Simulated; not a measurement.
# Cd4Pd6Sn2, r2SCAN: a self-consistent calculation at fixed positions

Program: an electronic-structure code (development build), plane waves with its own PAW datasets. The cell is a known structure type with other elements put in, at an estimated volume. It was generated, and needn't be a real material.

## Input

Lengths are in Å, energies in eV and positions fractional. Keys for the starting density, mixing and convergence are left out.

```yaml
crystal:
  lattice:
    - [6.768353, 0.0, 0.0]
    - [3.384177, -5.868517, 0.0]
    - [2.251126, 0.0, -6.395977]
  atoms:
    - { symbol: Cd, position: [0.243, 0.4874, 0.5016] }
    - { symbol: Cd, position: [0.7304, 0.5126, 0.0016] }
    - { symbol: Cd, position: [0.3872, 0.175, 0.0181] }
    - { symbol: Cd, position: [0.5622, 0.825, 0.5181] }
    - { symbol: Pd, position: [0.7767, 0.1556, 0.8877] }
    - { symbol: Pd, position: [0.9323, 0.8444, 0.3877] }
    - { symbol: Pd, position: [0.5968, 0.5242, 0.3821] }
    - { symbol: Pd, position: [0.121, 0.4758, 0.8821] }
    - { symbol: Pd, position: [0.4684, 0.819, 0.8815] }
    - { symbol: Pd, position: [0.2874, 0.181, 0.3815] }
    - { symbol: Sn, position: [0.0898, 0.8204, 0.0] }
    - { symbol: Sn, position: [0.9102, 0.1796, 0.5] }
kpoints:
  mp_grid: { grid: [3, 3, 3], shift: [0.0, 0.5, 0.0] }
magnetization:
  spin_polarized: false
scf:
  occupations: { method: gaussian, width: 0.0416 }
  lower_state_search: "off"
hamiltonian:
  pseudopotentials: { kind: paw }
  xc: r2scan
basis:
  ecutwfc: 500
```

## Result

- Free energy: -87055.4921 eV per cell, -7254.6243 eV per atom (its zero depends on the PAW datasets)
- Energy extrapolated to zero smearing: -87055.4914 eV per cell
- Valence electrons: 216
- k-points at the start of the run: 10
- Spin: not polarised

Electrons near each atom are the smooth valence density's integral over a sphere (radii in Å: Cd 1.40, Pd 1.40, Sn 1.40). The spheres may overlap, only waves up to 11 Å⁻¹ are summed, and the values aren't ionic charges.

| Atom | Electrons |
|---|---|
| Cd 1 | 19.35 |
| Cd 2 | 19.35 |
| Cd 3 | 19.36 |
| Cd 4 | 19.36 |
| Pd 5 | 17.58 |
| Pd 6 | 17.58 |
| Pd 7 | 17.74 |
| Pd 8 | 17.74 |
| Pd 9 | 17.86 |
| Pd 10 | 17.86 |
| Sn 11 | 12.55 |
| Sn 12 | 12.55 |

Long-wave Fourier components of the smooth valence density, as its integral over the cell times exp(-iG·r), in electrons:

| h k l | d, Å | Re | Im |
|---|---|---|---|
| 0 1 0 | 5.869 | -9.48 | 0.00 |
| 1 0 0 | 5.608 | -14.9 | -3.13 |
| 1 1 0 | 5.608 | -14.9 | -3.13 |
| 1 0 1 | 5.002 | -2.01 | 6.19 |
| 1 1 1 | 5.002 | 2.01 | -6.19 |
| 0 1 1 | 4.324 | -2.54 | -9.44 |
| 0 1 -1 | 4.324 | 2.54 | -9.44 |
| 1 0 -1 | 3.714 | 2.39 | 5.07 |
| 1 1 -1 | 3.714 | -2.39 | -5.07 |
| 1 -1 0 | 3.336 | 11.1 | 9.54 |
| 1 2 0 | 3.336 | 11.1 | 9.54 |
| 1 0 2 | 3.210 | -10.9 | 0.06 |
| 1 1 2 | 3.210 | -10.9 | 0.06 |
| 0 0 2 | 3.198 | 80.4 | 66.2 |

This state isn't known to be the ground state.
